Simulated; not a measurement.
# LaO6Sr2In, r2SCAN: a self-consistent calculation at fixed positions

Program: an electronic-structure code (development build), plane waves with its own PAW datasets. The cell is a known structure type with other elements put in, then strained and with its atoms displaced. It was generated, and needn't be a real material.

## Input

Lengths are in Å, energies in eV and positions fractional. Keys for the starting density, mixing and convergence are left out.

```yaml
crystal:
  lattice:
    - [-0.117436, 4.033943, 4.157554]
    - [4.254412, -0.17587, 4.215988]
    - [4.278938, 4.116904, -0.200397]
  atoms:
    - { symbol: La, position: [0.489014, 0.504091, 0.504285] }
    - { symbol: O, position: [0.748512, 0.243933, 0.244124] }
    - { symbol: O, position: [0.241554, 0.765621, 0.261137] }
    - { symbol: O, position: [0.244727, 0.740069, 0.753937] }
    - { symbol: O, position: [0.750384, 0.258707, 0.736337] }
    - { symbol: O, position: [0.249801, 0.26309, 0.737428] }
    - { symbol: O, position: [0.747067, 0.750591, 0.24455] }
    - { symbol: Sr, position: [0.245132, 0.246691, 0.265665] }
    - { symbol: Sr, position: [0.752282, 0.743153, 0.749113] }
    - { symbol: In, position: [0.007007, 0.001052, 0.99034] }
kpoints:
  mp_grid: { grid: [4, 4, 4], shift: [0.0, 0.5, 0.0] }
magnetization:
  spin_polarized: false
scf:
  occupations: { method: fermi_dirac }
  lower_state_search: "off"
hamiltonian:
  pseudopotentials: { kind: paw }
  xc: r2scan
basis:
  ecutwfc: 500
```

## Result

- Free energy: -22404.1497 eV per cell, -2240.4150 eV per atom (its zero depends on the PAW datasets)
- Energy extrapolated to zero smearing: -22404.0855 eV per cell
- Valence electrons: 80
- k-points at the start of the run: 32
- Spin: not polarised

Electrons near each atom are the smooth valence density's integral over a sphere (radii in Å: La 1.40, O 0.95, Sr 1.40, In 1.40). The spheres may overlap, only waves up to 11 Å⁻¹ are summed, and the values aren't ionic charges.

| Atom | Electrons |
|---|---|
| La 1 | 9.10 |
| O 2 | 5.63 |
| O 3 | 5.70 |
| O 4 | 5.69 |
| O 5 | 5.69 |
| O 6 | 5.70 |
| O 7 | 5.64 |
| Sr 8 | 7.90 |
| Sr 9 | 7.90 |
| In 10 | 11.71 |

Long-wave Fourier components of the smooth valence density, as its integral over the cell times exp(-iG·r), in electrons:

| h k l | d, Å | Re | Im |
|---|---|---|---|
| 0 0 1 | 5.032 | 1.30 | 0.78 |
| 0 1 0 | 4.998 | 2.35 | 0.11 |
| 1 0 0 | 4.899 | 3.54 | -0.88 |
| 1 1 1 | 4.724 | 2.47 | 0.02 |
| 0 1 1 | 4.323 | 13.8 | -0.83 |
| 1 1 0 | 4.279 | 13.9 | -0.14 |
| 1 0 1 | 4.157 | 13.8 | 1.56 |
| 1 0 -1 | 3.094 | 12.0 | 0.57 |
| 0 1 -1 | 3.078 | 12.2 | 2.36 |
| 1 -1 0 | 3.032 | 11.9 | -0.31 |
| 1 2 1 | 2.991 | 11.5 | -1.84 |
| 1 1 2 | 2.962 | 11.5 | 0.30 |
| 2 1 1 | 2.894 | 11.0 | 0.83 |
| 1 1 -1 | 2.641 | 4.29 | -0.93 |

This state isn't known to be the ground state.
